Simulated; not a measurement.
# BaVO3, PBE with spin-orbit coupling: a self-consistent calculation at fixed positions

Program: an electronic-structure code (development build), plane waves with its own PAW datasets. The cell is a known structure type with other elements put in, at an estimated volume. It was generated, and needn't be a real material.

## Input

Lengths are in Å, energies in eV and positions fractional. Keys for the starting density, mixing and convergence are left out.

```yaml
crystal:
  lattice:
    - [3.973183, 0.0, 0.0]
    - [0.0, 3.973183, 0.0]
    - [0.0, 0.0, 3.973183]
  atoms:
    - { symbol: Ba, position: [0.0, 0.0, 0.0] }
    - { symbol: V, position: [0.5, 0.5, 0.5], spin: 2, spin_axis: [1.0, 0.0, 0.0] }
    - { symbol: O, position: [0.5, 0.5, 0.0] }
    - { symbol: O, position: [0.0, 0.5, 0.5] }
    - { symbol: O, position: [0.5, 0.0, 0.5] }
kpoints:
  mp_grid: { grid: [5, 5, 5], shift: [0.5, 0.5, 0.5] }
magnetization:
  noncollinear: true
  spin_orbit: true
scf:
  occupations: { method: fermi_dirac }
hamiltonian:
  pseudopotentials: { kind: paw_fr }
  xc: pbe
basis:
  ecutwfc: 420
```

## Result

- Free energy: -10575.0947 eV per cell, -2115.0189 eV per atom (its zero depends on the PAW datasets)
- Energy extrapolated to zero smearing: -10575.0794 eV per cell
- Valence electrons: 41
- k-points at the start of the run: 18
- Spin: spinor wavefunctions, with every site's spin moment under 0.01 μB

Electrons near each atom are the smooth valence density's integral over a sphere (radii in Å: Ba 1.40, V 1.40, O 0.95). The spheres may overlap, only waves up to 11 Å⁻¹ are summed, and the values aren't ionic charges.

| Atom | Electrons |
|---|---|
| Ba 1 | 7.46 |
| V 2 | 12.93 |
| O 3 | 5.68 |
| O 4 | 5.68 |
| O 5 | 5.68 |

Long-wave Fourier components of the smooth valence density, as its integral over the cell times exp(-iG·r), in electrons:

| h k l | d, Å | Re | Im |
|---|---|---|---|
| 0 0 1 | 3.973 | -9.56 | 0.00 |
| 0 1 0 | 3.973 | -9.56 | 0.00 |
| 1 0 0 | 3.973 | -9.56 | 0.00 |
| 0 1 1 | 2.809 | 6.52 | 0.00 |
| 0 1 -1 | 2.809 | 6.52 | 0.00 |
| 1 0 1 | 2.809 | 6.52 | 0.00 |
| 1 0 -1 | 2.809 | 6.52 | 0.00 |
| 1 1 0 | 2.809 | 6.52 | 0.00 |
| 1 -1 0 | 2.809 | 6.52 | 0.00 |
| 1 1 1 | 2.294 | 5.95 | 0.00 |
| 1 1 -1 | 2.294 | 5.95 | 0.00 |
| 1 -1 1 | 2.294 | 5.95 | 0.00 |
| 1 -1 -1 | 2.294 | 5.95 | 0.00 |
| 0 0 2 | 1.987 | 15.4 | 0.00 |

This state isn't known to be the ground state.
